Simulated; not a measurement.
# La2Co2GaC, HSE06: a self-consistent calculation at fixed positions

Program: an electronic-structure code (development build), plane waves with its own PAW datasets. The cell is a known structure type with other elements put in, at an estimated volume. It was generated, and needn't be a real material.

## Input

Lengths are in Å, energies in eV and positions fractional. Keys for the starting density, mixing and convergence are left out.

```yaml
crystal:
  lattice:
    - [-2.094647, 3.061846, 4.551142]
    - [4.189293, 0.0, 0.0]
    - [2.094647, 3.061846, -4.551142]
  atoms:
    - { symbol: La, position: [0.18923, 0.68923, 0.81077] }
    - { symbol: La, position: [0.81077, 0.31077, 0.18923] }
    - { symbol: Co, position: [0.29332, 0.0, 0.29332], spin: 3.0 }
    - { symbol: Co, position: [0.70668, 0.0, 0.70668], spin: -3.0 }
    - { symbol: Ga, position: [0.5, 0.5, 0.5] }
    - { symbol: C, position: [0.0, 0.0, 0.0] }
kpoints:
  mp_grid: { grid: [4, 5, 4], shift: [0, 0, 0] }
magnetization:
  spin_polarized: true
scf:
  occupations: { method: gaussian, width: 0.0757 }
hamiltonian:
  pseudopotentials: { kind: paw }
  xc: hse06
basis:
  ecutwfc: 420
```

## Result

- Free energy: -26793.3583 eV per cell, -4465.5597 eV per atom (its zero depends on the PAW datasets)
- Energy extrapolated to zero smearing: -26793.3552 eV per cell
- Valence electrons: 73
- k-points at the start of the run: 27
- Spin: collinear
- Total spin moment of the cell: about -0.3 μB

Electrons near each atom are the smooth valence density's integral over a sphere (radii in Å: La 1.40, Co 1.39, Ga 1.40, C 1.06). The spheres may overlap, only waves up to 11 Å⁻¹ are summed, and the values aren't ionic charges. The spin moments are the program's own, from other spheres that don't overlap.

| Atom | Electrons | Spin moment, μB |
|---|---|---|
| La 1 | 8.16 | -0.02 |
| La 2 | 8.16 | -0.02 |
| Co 3 | 17.09 | 1.50 |
| Co 4 | 17.09 | -1.56 |
| Ga 5 | 12.27 | -0.01 |
| C 6 | 4.00 | 0.00 |

Long-wave Fourier components of the smooth valence density, as its integral over the cell times exp(-iG·r), in electrons:

| h k l | d, Å | Re | Im |
|---|---|---|---|
| 0 0 1 | 5.081 | -10.5 | 0.00 |
| 1 0 0 | 5.081 | -10.5 | 0.00 |
| 1 0 -1 | 4.551 | 34.2 | 0.00 |
| 1 -1 -1 | 3.806 | 16.5 | 0.00 |
| 0 1 0 | 3.806 | 16.5 | 0.00 |
| 0 1 1 | 3.458 | -4.52 | 0.00 |
| 1 -1 0 | 3.458 | -4.56 | 0.00 |
| 1 0 1 | 3.062 | -1.86 | 0.00 |
| 1 -1 -2 | 2.753 | 9.28 | 0.00 |
| 2 -1 -1 | 2.753 | 9.29 | 0.00 |
| 0 1 -1 | 2.753 | 9.30 | 0.00 |
| 1 1 0 | 2.753 | 9.28 | 0.00 |
| 1 0 -2 | 2.719 | -18.9 | 0.00 |
| 2 0 -1 | 2.719 | -18.9 | 0.00 |

This state isn't known to be the ground state.
